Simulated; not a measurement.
# Ho2Au6, PBE +U: a self-consistent calculation at fixed positions

Program: an electronic-structure code (development build), plane waves with its own PAW datasets. The cell matches entry 1510499 of the Crystallography Open Database, at 0.963 times its volume per atom.

## Input

Lengths are in Å, energies in eV and positions fractional. Keys for the starting density, mixing and convergence are left out.

```yaml
crystal:
  lattice:
    - [5.98320311, 0.0, 0.0]
    - [0.0, 4.90322892, 0.0]
    - [0.0, 0.0, 5.02210705]
  atoms:
    - { symbol: Ho, position: [0.0, 0.0, 0.655], spin: 4.0 }
    - { symbol: Ho, position: [0.5, 0.5, 0.345], spin: -4.0 }
    - { symbol: Au, position: [0.25, 0.0, 0.155] }
    - { symbol: Au, position: [0.75, 0.0, 0.155] }
    - { symbol: Au, position: [0.75, 0.5, 0.845] }
    - { symbol: Au, position: [0.25, 0.5, 0.845] }
    - { symbol: Au, position: [0.0, 0.5, 0.345] }
    - { symbol: Au, position: [0.5, 0.0, 0.655] }
kpoints:
  mp_grid: { grid: [3, 4, 4], shift: [0.5, 0.5, 0.0] }
magnetization:
  spin_polarized: true
scf:
  occupations: { method: fermi_dirac }
hamiltonian:
  pseudopotentials: { kind: paw }
  xc: pbe
  hubbard:
    projectors: all-electron-ortho-atomic
    sites: [{ species: Ho, l: f, u_eff: 3.32 }]
basis:
  ecutwfc: 420
```

## Result

- Free energy: -101538.6842 eV per cell, -12692.3355 eV per atom (its zero depends on the PAW datasets)
- Energy extrapolated to zero smearing: -101538.6248 eV per cell
- Valence electrons: 156
- k-points at the start of the run: 24 (the crystal's symmetry wasn't imposed)
- Spin: collinear
- Total spin moment of the cell: about 0.0 μB

Electrons near each atom are the smooth valence density's integral over a sphere (radii in Å: Ho 1.40, Au 1.40). The spheres may overlap, only waves up to 11 Å⁻¹ are summed, and the values aren't ionic charges. The spin moments are the program's own, from other spheres that don't overlap.

| Atom | Electrons | Spin moment, μB |
|---|---|---|
| Ho 1 | 18.93 | 3.96 |
| Ho 2 | 18.93 | -3.96 |
| Au 3 | 17.94 | 0.00 |
| Au 4 | 17.94 | 0.00 |
| Au 5 | 17.94 | 0.00 |
| Au 6 | 17.94 | 0.00 |
| Au 7 | 17.94 | 0.00 |
| Au 8 | 17.94 | 0.00 |

Long-wave Fourier components of the smooth valence density, as its integral over the cell times exp(-iG·r), in electrons:

| h k l | d, Å | Re | Im |
|---|---|---|---|
| 0 0 1 | 5.022 | -1.81 | 0.00 |
| 1 0 1 | 3.847 | 0.00 | 2.55 |
| 1 0 -1 | 3.847 | 0.00 | -2.55 |
| 1 1 0 | 3.792 | 3.12 | 0.00 |
| 1 -1 0 | 3.792 | 3.12 | 0.00 |
| 0 1 1 | 3.508 | 0.00 | 2.50 |
| 0 1 -1 | 3.508 | 0.00 | -2.50 |
| 1 1 1 | 3.026 | -1.85 | 0.00 |
| 1 1 -1 | 3.026 | -1.85 | 0.00 |
| 1 -1 1 | 3.026 | -1.85 | 0.00 |
| 1 -1 -1 | 3.026 | -1.85 | 0.00 |
| 2 0 0 | 2.992 | 3.42 | 0.00 |
| 2 0 1 | 2.570 | -47.1 | 0.00 |
| 2 0 -1 | 2.570 | -47.1 | 0.00 |

This state isn't known to be the ground state. An open f shell has many self-consistent states, and a run often ends in a higher one.
